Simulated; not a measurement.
# CrS, a composed functional: a self-consistent calculation at fixed positions

Program: an electronic-structure code (development build), plane waves with its own PAW datasets. The cell is a known structure type with other elements put in, at an estimated volume. It was generated, and needn't be a real material.

## Input

Lengths are in Å, energies in eV and positions fractional. Keys for the starting density, mixing and convergence are left out.

```yaml
crystal:
  lattice:
    - [0.0, 2.558222, 2.558222]
    - [2.558222, 0.0, 2.558222]
    - [2.558222, 2.558222, 0.0]
  atoms:
    - { symbol: Cr, position: [0.0, 0.0, 0.0] }
    - { symbol: S, position: [0.25, 0.25, 0.25] }
kpoints:
  mp_grid: { grid: [6, 6, 6], shift: [0.0, 0.0, 0.0] }
magnetization:
  spin_polarized: false
scf:
  occupations: { method: gaussian, width: 0.0193 }
  lower_state_search: "off"
hamiltonian:
  pseudopotentials: { kind: paw }
  xc: { exchange: rpbe, correlation: pbe }
basis:
  ecutwfc: 420
```

## Result

- Free energy: -4287.9806 eV per cell, -2143.9903 eV per atom (its zero depends on the PAW datasets)
- Energy extrapolated to zero smearing: -4287.9800 eV per cell
- Valence electrons: 20
- k-points at the start of the run: 16
- Spin: not polarised

Electrons near each atom are the smooth valence density's integral over a sphere (radii in Å: Cr 1.40, S 1.32). The spheres may overlap, only waves up to 11 Å⁻¹ are summed, and the values aren't ionic charges.

| Atom | Electrons |
|---|---|
| Cr 1 | 13.82 |
| S 2 | 5.80 |

Long-wave Fourier components of the smooth valence density, as the integral over the cell of the density times exp(-iG·r), in electrons:

| h k l | d, Å | Re | Im |
|---|---|---|---|
| 0 1 0 | 2.954 | 9.28 | -2.57 |
| 1 0 0 | 2.954 | 9.28 | -2.57 |
| 0 0 1 | 2.954 | 9.28 | -2.57 |
| 1 1 1 | 2.954 | 9.28 | 2.57 |
| 0 1 1 | 2.558 | 6.49 | 0.00 |
| 1 0 1 | 2.558 | 6.49 | 0.00 |
| 1 1 0 | 2.558 | 6.49 | 0.00 |
| 1 -1 0 | 1.809 | 6.35 | 0.00 |
| 1 2 1 | 1.809 | 6.35 | 0.00 |
| 2 1 1 | 1.809 | 6.35 | 0.00 |
| 0 1 -1 | 1.809 | 6.35 | 0.00 |
| 1 0 -1 | 1.809 | 6.35 | 0.00 |
| 1 1 2 | 1.809 | 6.35 | 0.00 |
| 0 2 1 | 1.543 | 4.69 | -0.03 |

This state isn't known to be the ground state. Spin polarisation was switched off, and a magnetic state may lie much lower.
